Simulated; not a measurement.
# Tb6, r2SCAN: a self-consistent calculation at fixed positions

Program: an electronic-structure code (development build), plane waves with its own PAW datasets. The system is an isolated atom, molecule or cluster in a periodic box.

## Input

Lengths are in Å, energies in eV and positions fractional. Keys for the starting density, mixing and convergence are left out.

```yaml
crystal:
  lattice:
    - [10.552469, 0.0, 0.0]
    - [0.0, 10.508486, 0.0]
    - [0.0, 0.0, 13.36884]
  atoms:
    - { symbol: Tb, position: [0.595647791, 0.575211069, 0.4938847] }
    - { symbol: Tb, position: [0.408187838, 0.583947899, 0.358480907] }
    - { symbol: Tb, position: [0.362232548, 0.636251312, 0.565268303] }
    - { symbol: Tb, position: [0.637767452, 0.51180111, 0.285922179] }
    - { symbol: Tb, position: [0.544949467, 0.622381697, 0.714077821] }
    - { symbol: Tb, position: [0.419919791, 0.363748688, 0.497282069] }
kpoints:
  mp_grid: { grid: [1, 1, 1], shift: [0.0, 0.0, 0.0] }
magnetization:
  spin_polarized: false
scf:
  occupations: { method: fermi_dirac }
  lower_state_search: standard
hamiltonian:
  pseudopotentials: { kind: paw }
  xc: r2scan
basis:
  ecutwfc: 500
```

## Result

- Free energy: -59694.8182 eV per cell, -9949.1364 eV per atom (its zero depends on the PAW datasets)
- Energy extrapolated to zero smearing: -59694.5083 eV per cell
- Valence electrons: 114
- k-points at the start of the run: 1
- Spin: not polarised

Electrons near each atom are the smooth valence density's integral over a sphere (radii in Å: Tb 1.40). The spheres may overlap, only waves up to 11 Å⁻¹ are summed, and the values aren't ionic charges.

| Atom | Electrons |
|---|---|
| Tb 1 | 17.29 |
| Tb 2 | 17.23 |
| Tb 3 | 17.18 |
| Tb 4 | 16.94 |
| Tb 5 | 16.89 |
| Tb 6 | 16.90 |

Long-wave Fourier components of the smooth valence density, as its integral over the cell times exp(-iG·r), in electrons:

| h k l | d, Å | Re | Im |
|---|---|---|---|
| 0 0 1 | 13.369 | -73.6 | -7.98 |
| 1 0 0 | 10.553 | -86.6 | -3.33 |
| 0 1 0 | 10.508 | -86.3 | 31.2 |
| 1 0 1 | 8.283 | 62.3 | 15.0 |
| 1 0 -1 | 8.283 | 49.5 | 10.1 |
| 0 1 1 | 8.262 | 45.2 | -2.85 |
| 0 1 -1 | 8.262 | 63.0 | -28.2 |
| 1 1 0 | 7.446 | 65.0 | -26.0 |
| 1 -1 0 | 7.446 | 65.8 | 20.3 |
| 0 0 2 | 6.684 | 11.7 | 6.12 |
| 1 1 1 | 6.505 | -40.3 | -4.00 |
| 1 1 -1 | 6.505 | -42.9 | 12.3 |
| 1 -1 1 | 6.505 | -55.2 | -21.0 |
| 1 -1 -1 | 6.505 | -26.6 | -11.0 |

This state isn't known to be the ground state.
